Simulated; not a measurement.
# Na4Sb2Ag2, r2SCAN: a self-consistent calculation at fixed positions

Program: an electronic-structure code (development build), plane waves with its own PAW datasets. The cell is a crystal's, with a point defect. It was generated, and needn't be a real material.

## Input

Lengths are in Å, energies in eV and positions fractional. Keys for the starting density, mixing and convergence are left out.

```yaml
crystal:
  lattice:
    - [4.627975, 3.963047, -0.106607]
    - [4.68572, -4.030941, 0.019661]
    - [0.054018, 0.092237, -5.66698]
  atoms:
    - { symbol: Na, position: [0.684304, 0.990122, 0.740778] }
    - { symbol: Na, position: [0.329758, 0.052908, 0.247804] }
    - { symbol: Na, position: [0.965689, 0.677592, 0.245252] }
    - { symbol: Na, position: [0.039328, 0.322749, 0.763481] }
    - { symbol: Sb, position: [0.517019, 0.520463, 0.995829] }
    - { symbol: Ag, position: [0.507872, 0.493348, 0.480172] }
    - { symbol: Ag, position: [0.223617, 0.794599, 0.780963] }
    - { symbol: Sb, position: [0.795201, 0.196092, 0.247908] }
kpoints:
  mp_grid: { grid: [3, 3, 3], shift: [0.0, 0.0, 0.0] }
magnetization:
  spin_polarized: false
scf:
  occupations: { method: fermi_dirac }
  lower_state_search: "off"
hamiltonian:
  pseudopotentials: { kind: paw }
  xc: r2scan
basis:
  ecutwfc: 500
```

## Result

- Free energy: -34162.2291 eV per cell, -4270.2786 eV per atom (its zero depends on the PAW datasets)
- Energy extrapolated to zero smearing: -34162.2051 eV per cell
- Valence electrons: 104
- k-points at the start of the run: 14
- Spin: not polarised

Electrons near each atom are the smooth valence density's integral over a sphere (radii in Å: Na 1.40, Sb 1.40, Ag 1.40). The spheres may overlap, only waves up to 11 Å⁻¹ are summed, and the values aren't ionic charges.

| Atom | Electrons |
|---|---|
| Na 1 | 8.23 |
| Na 2 | 8.23 |
| Na 3 | 8.21 |
| Na 4 | 8.21 |
| Sb 5 | 13.17 |
| Ag 6 | 18.10 |
| Ag 7 | 18.10 |
| Sb 8 | 13.22 |

Long-wave Fourier components of the smooth valence density, as the integral over the cell of the density times exp(-iG·r), in electrons:

| h k l | d, Å | Re | Im |
|---|---|---|---|
| 0 1 0 | 6.109 | -12.2 | 2.98 |
| 1 0 0 | 6.019 | -14.8 | -2.10 |
| 0 0 1 | 5.664 | 0.04 | 1.97 |
| 1 1 0 | 4.656 | 36.1 | -2.23 |
| 1 0 1 | 4.203 | 21.2 | -1.50 |
| 0 1 -1 | 4.179 | 18.8 | 2.00 |
| 0 1 1 | 4.129 | -10.4 | 6.70 |
| 1 0 -1 | 4.051 | -9.91 | -4.31 |
| 1 -1 0 | 3.995 | -3.67 | -1.38 |
| 1 1 1 | 3.631 | 0.29 | 0.74 |
| 1 1 -1 | 3.563 | -3.88 | -7.30 |
| 1 -1 1 | 3.316 | -21.4 | -6.12 |
| 1 -1 -1 | 3.216 | 9.20 | 6.76 |
| 0 2 0 | 3.055 | 7.30 | -3.32 |

This state isn't known to be the ground state.
